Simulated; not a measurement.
# FeF6Rb2K, PBE +U: a self-consistent calculation at fixed positions

Program: an electronic-structure code (development build), plane waves with its own PAW datasets. The cell is strained, with displaced atoms. It was generated, and needn't be a real material.

## Input

Lengths are in Å, energies in eV and positions fractional. Keys for the starting density, mixing and convergence are left out.

```yaml
crystal:
  lattice:
    - [0.073853, 4.517018, 4.538667]
    - [4.480683, 0.063794, 4.548725]
    - [4.529504, 4.575898, 0.014973]
  atoms:
    - { symbol: Fe, position: [0.00274, 0.984338, 0.014394] }
    - { symbol: F, position: [0.756557, 0.198022, 0.207774] }
    - { symbol: F, position: [0.238489, 0.783523, 0.205612] }
    - { symbol: F, position: [0.231972, 0.762821, 0.794925] }
    - { symbol: F, position: [0.745836, 0.231993, 0.783372] }
    - { symbol: F, position: [0.202043, 0.18802, 0.80964] }
    - { symbol: F, position: [0.786488, 0.776147, 0.23791] }
    - { symbol: Rb, position: [0.241408, 0.232169, 0.277071] }
    - { symbol: Rb, position: [0.727805, 0.737027, 0.762511] }
    - { symbol: K, position: [0.498772, 0.487289, 0.503353] }
kpoints:
  mp_grid: { grid: [4, 4, 4], shift: [0.5, 0.5, 0.0] }
magnetization:
  spin_polarized: true
scf:
  occupations: { method: methfessel_paxton, width: 0.0138 }
hamiltonian:
  pseudopotentials: { kind: paw }
  xc: pbe
  hubbard:
    projectors: all-electron-ortho-atomic
    sites: [{ species: Fe, l: d, u_eff: 1.59 }]
total_charge: -2
basis:
  ecutwfc: 420
```

## Result

- Free energy: -17396.8217 eV per cell, -1739.6822 eV per atom (its zero depends on the PAW datasets)
- Energy extrapolated to zero smearing: -17396.8216 eV per cell
- Valence electrons: 87
- k-points at the start of the run: 32
- Spin: collinear
- Total spin moment of the cell: about 3.9 μB

Electrons near each atom are the smooth valence density's integral over a sphere (radii in Å: Fe 1.40, F 0.96, Rb 1.40, K 1.40). The spheres may overlap, only waves up to 11 Å⁻¹ are summed, and the values aren't ionic charges. The spin moments are the program's own, from other spheres that don't overlap.

| Atom | Electrons | Spin moment, μB |
|---|---|---|
| Fe 1 | 16.66 | 3.07 |
| F 2 | 6.78 | 0.05 |
| F 3 | 6.75 | 0.04 |
| F 4 | 6.74 | 0.04 |
| F 5 | 6.71 | 0.03 |
| F 6 | 6.77 | 0.05 |
| F 7 | 6.75 | 0.04 |
| Rb 8 | 7.50 | 0.00 |
| Rb 9 | 7.50 | 0.00 |
| K 10 | 7.99 | 0.01 |

Eigenvalues of the Hubbard occupation matrices (spin up; spin down):

- Fe 1 3d: 0.99 0.99 0.99 0.99 1.00; 0.05 0.09 0.14 0.19 0.98

Long-wave Fourier components of the smooth valence density, as its integral over the cell times exp(-iG·r), in electrons:

| h k l | d, Å | Re | Im |
|---|---|---|---|
| 1 1 1 | 5.262 | 18.4 | 0.33 |
| 0 0 1 | 5.239 | 15.9 | -1.36 |
| 0 1 0 | 5.163 | 15.3 | 1.46 |
| 1 0 0 | 5.147 | 11.0 | -0.15 |
| 1 1 0 | 4.536 | 22.6 | -0.25 |
| 1 0 1 | 4.513 | 20.9 | -3.33 |
| 0 1 1 | 4.467 | 22.2 | -1.12 |
| 1 1 2 | 3.219 | 17.6 | -5.14 |
| 2 1 1 | 3.201 | 15.6 | 2.30 |
| 0 1 -1 | 3.198 | 16.7 | 4.48 |
| 1 2 1 | 3.192 | 18.7 | -0.46 |
| 1 0 -1 | 3.174 | 16.3 | 0.79 |
| 1 -1 0 | 3.132 | 14.9 | -2.74 |
| 2 1 2 | 2.743 | 10.6 | -1.39 |

This state isn't known to be the ground state.
